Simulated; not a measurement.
# Bi4Pd2O8, RPBE: a self-consistent calculation at fixed positions

Program: an electronic-structure code (development build), plane waves with its own PAW datasets. The cell is a slab in vacuum. It was generated, and needn't be a real material.

## Input

Lengths are in Å, energies in eV and positions fractional. Keys for the starting density, mixing and convergence are left out.

```yaml
crystal:
  lattice:
    - [6.838768, 0.0, 0.0]
    - [-1.398981, 6.824048, 0.0]
    - [0.0, 0.0, 12.790671]
  atoms:
    - { symbol: Bi, position: [0.935961, 0.445537, 0.093887] }
    - { symbol: Bi, position: [0.527372, 0.856598, 0.024306] }
    - { symbol: Bi, position: [0.31039, 0.297954, 0.232618] }
    - { symbol: Bi, position: [0.700482, 0.923771, 0.296699] }
    - { symbol: Pd, position: [0.00875, 0.93732, 0.043754] }
    - { symbol: Pd, position: [0.161839, 0.79327, 0.21322] }
    - { symbol: O, position: [0.178768, 0.270964, 0.05625] }
    - { symbol: O, position: [0.753432, 0.003367, 0.103343] }
    - { symbol: O, position: [0.175768, 0.41344, 0.384327] }
    - { symbol: O, position: [0.594063, 0.63955, 0.32383] }
    - { symbol: O, position: [0.902556, 0.727006, 0.260603] }
    - { symbol: O, position: [0.120638, 0.091177, 0.269945] }
    - { symbol: O, position: [0.476075, 0.984302, 0.157619] }
    - { symbol: O, position: [0.186769, 0.587608, 0.096938] }
kpoints:
  mp_grid: { grid: [3, 3, 1], shift: [0.5, 0.0, 0.0] }
magnetization:
  spin_polarized: false
scf:
  occupations: { method: fermi_dirac }
  lower_state_search: "off"
hamiltonian:
  pseudopotentials: { kind: paw }
  xc: rpbe
basis:
  ecutwfc: 420
```

## Result

- Free energy: -68142.1026 eV per cell, -4867.2930 eV per atom (its zero depends on the PAW datasets)
- Energy extrapolated to zero smearing: -68141.9093 eV per cell
- Valence electrons: 144
- k-points at the start of the run: 5
- Spin: not polarised

Electrons near each atom are the smooth valence density's integral over a sphere (radii in Å: Bi 1.40, Pd 1.40, O 0.95). The spheres may overlap, only waves up to 11 Å⁻¹ are summed, and the values aren't ionic charges.

| Atom | Electrons |
|---|---|
| Bi 1 | 13.13 |
| Bi 2 | 13.04 |
| Bi 3 | 13.13 |
| Bi 4 | 12.81 |
| Pd 5 | 17.09 |
| Pd 6 | 17.45 |
| O 7 | 5.47 |
| O 8 | 5.68 |
| O 9 | 5.28 |
| O 10 | 5.50 |
| O 11 | 5.60 |
| O 12 | 5.75 |
| O 13 | 5.64 |
| O 14 | 5.78 |

Long-wave Fourier components of the smooth valence density, as its integral over the cell times exp(-iG·r), in electrons:

| h k l | d, Å | Re | Im |
|---|---|---|---|
| 0 0 1 | 12.791 | 54.1 | -94.9 |
| 0 1 0 | 6.824 | 23.8 | 23.1 |
| 1 0 0 | 6.699 | 21.4 | -15.7 |
| 0 0 2 | 6.395 | -14.7 | -34.1 |
| 0 1 1 | 6.021 | 31.6 | -1.99 |
| 0 1 -1 | 6.021 | 3.29 | 22.3 |
| 1 0 1 | 5.935 | 2.00 | -17.3 |
| 1 0 -1 | 5.935 | 29.4 | 7.54 |
| 1 -1 0 | 5.348 | 8.60 | 14.8 |
| 1 -1 1 | 4.934 | -5.49 | -4.72 |
| 1 -1 -1 | 4.934 | -12.2 | 9.34 |
| 0 1 2 | 4.666 | 3.12 | -10.8 |
| 0 1 -2 | 4.666 | -1.65 | 3.55 |
| 1 0 2 | 4.626 | -4.37 | -6.91 |

This state isn't known to be the ground state.
